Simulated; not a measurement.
# PLi2, PBE: a self-consistent calculation at fixed positions

Program: an electronic-structure code (development build), plane waves with its own PAW datasets. The cell is a known structure type with other elements put in, then strained and with its atoms displaced. It was generated, and needn't be a real material.

## Input

Lengths are in Å, energies in eV and positions fractional. Keys for the starting density, mixing and convergence are left out.

```yaml
crystal:
  lattice:
    - [0.001539, 2.835201, 2.713825]
    - [2.815874, -0.036072, 2.751436]
    - [2.708939, 2.765878, 0.070862]
  atoms:
    - { symbol: P, position: [0.018149, 0.00238, 0.99981] }
    - { symbol: Li, position: [0.261871, 0.230463, 0.271002] }
    - { symbol: Li, position: [0.741132, 0.740682, 0.745908] }
kpoints:
  mp_grid: { grid: [6, 6, 6], shift: [0.0, 0.0, 0.0] }
magnetization:
  spin_polarized: false
scf:
  occupations: { method: fermi_dirac }
  lower_state_search: "off"
hamiltonian:
  pseudopotentials: { kind: paw }
  xc: pbe
basis:
  ecutwfc: 420
```

## Result

- Free energy: -1165.9740 eV per cell, -388.6580 eV per atom (its zero depends on the PAW datasets)
- Energy extrapolated to zero smearing: -1165.9446 eV per cell
- Valence electrons: 11
- k-points at the start of the run: 112
- Spin: not polarised

Electrons near each atom are the smooth valence density's integral over a sphere (radii in Å: P 1.39, Li 1.40). The spheres may overlap, only waves up to 11 Å⁻¹ are summed, and the values aren't ionic charges.

| Atom | Electrons |
|---|---|
| P 1 | 4.47 |
| Li 2 | 3.23 |
| Li 3 | 3.22 |

Long-wave Fourier components of the smooth valence density, as its integral over the cell times exp(-iG·r), in electrons:

| h k l | d, Å | Re | Im |
|---|---|---|---|
| 0 1 0 | 3.253 | 2.27 | -0.03 |
| 1 1 1 | 3.200 | 2.50 | -0.26 |
| 1 0 0 | 3.192 | 1.77 | -0.24 |
| 0 0 1 | 3.089 | 1.58 | 0.02 |
| 1 0 1 | 2.817 | -2.05 | 0.05 |
| 0 1 1 | 2.759 | -2.12 | -0.15 |
| 1 1 0 | 2.695 | -2.16 | -0.47 |
| 1 -1 0 | 2.010 | 3.23 | -0.33 |
| 1 2 1 | 1.968 | 3.22 | 0.31 |
| 2 1 1 | 1.960 | 3.15 | -0.01 |
| 0 1 -1 | 1.935 | 3.07 | 0.41 |
| 1 1 2 | 1.934 | 3.06 | -0.09 |
| 1 0 -1 | 1.890 | 3.01 | 0.10 |
| 1 -1 1 | 1.706 | -0.55 | 0.07 |

This state isn't known to be the ground state.
